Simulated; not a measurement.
# La2Au4, PBE0: a self-consistent calculation at fixed positions

Program: an electronic-structure code (development build), plane waves with its own PAW datasets. The cell is a known structure type with other elements put in, at an estimated volume, with no exact symmetry. It was generated, and needn't be a real material.

## Input

Lengths are in Å, energies in eV and positions fractional. Keys for the starting density, mixing and convergence are left out.

```yaml
crystal:
  lattice:
    - [-0.01637251, 3.9256053, 3.97034775]
    - [3.95856365, 0.08143393, 3.87254229]
    - [4.05566099, 3.92489719, -0.0156644]
  atoms:
    - { symbol: La, position: [0.007094, 0.010453, 0.015428] }
    - { symbol: La, position: [0.198943, 0.238307, 0.309729] }
    - { symbol: Au, position: [0.601257, 0.665932, 0.593017] }
    - { symbol: Au, position: [0.127397, 0.607402, 0.651719] }
    - { symbol: Au, position: [0.63408, 0.617709, 0.13498] }
    - { symbol: Au, position: [0.601823, 0.127678, 0.639923] }
kpoints:
  mp_grid: { grid: [2, 2, 2], shift: [0, 0, 0] }
magnetization:
  spin_polarized: false
scf:
  occupations: { method: fermi_dirac, width: 0.0238 }
hamiltonian:
  pseudopotentials: { kind: paw }
  xc: pbe0
basis:
  ecutwfc: 420
```

## Result

The hybrid ran on the mesh above. Its free energy and density were then corrected to a 4×4×4 mesh, by adding the change that a PBE run showed between the two meshes.

- Free energy: -65106.5821 eV per cell, -10851.0970 eV per atom (its zero depends on the PAW datasets)
- Valence electrons: 98
- k-points at the start of the run: 8
- Spin: not polarised

Electrons near each atom are the smooth valence density's integral over a sphere (radii in Å: La 1.40, Au 1.40). The spheres may overlap, only waves up to 11 Å⁻¹ are summed, and the values aren't ionic charges.

| Atom | Electrons |
|---|---|
| La 1 | 8.27 |
| La 2 | 8.30 |
| Au 3 | 18.10 |
| Au 4 | 18.08 |
| Au 5 | 18.07 |
| Au 6 | 18.08 |

Long-wave Fourier components of the smooth valence density, as its integral over the cell times exp(-iG·r), in electrons:

| h k l | d, Å | Re | Im |
|---|---|---|---|
| 1 0 0 | 4.595 | -15.2 | 11.9 |
| 0 0 1 | 4.592 | -17.0 | 14.3 |
| 1 1 1 | 4.572 | -17.4 | -14.1 |
| 0 1 0 | 4.446 | -13.0 | 14.8 |
| 0 1 1 | 4.013 | 0.34 | 0.78 |
| 1 1 0 | 3.927 | -4.52 | -3.05 |
| 1 0 1 | 3.883 | 9.86 | 0.05 |
| 1 0 -1 | 2.848 | 6.04 | 2.78 |
| 1 1 2 | 2.820 | 6.79 | -7.27 |
| 2 1 1 | 2.792 | 6.60 | -0.87 |
| 1 2 1 | 2.767 | 6.72 | 1.19 |
| 1 -1 0 | 2.762 | 5.90 | 3.67 |
| 0 1 -1 | 2.732 | 4.73 | -2.33 |
| 0 1 2 | 2.437 | 17.0 | 14.8 |

This state isn't known to be the ground state.
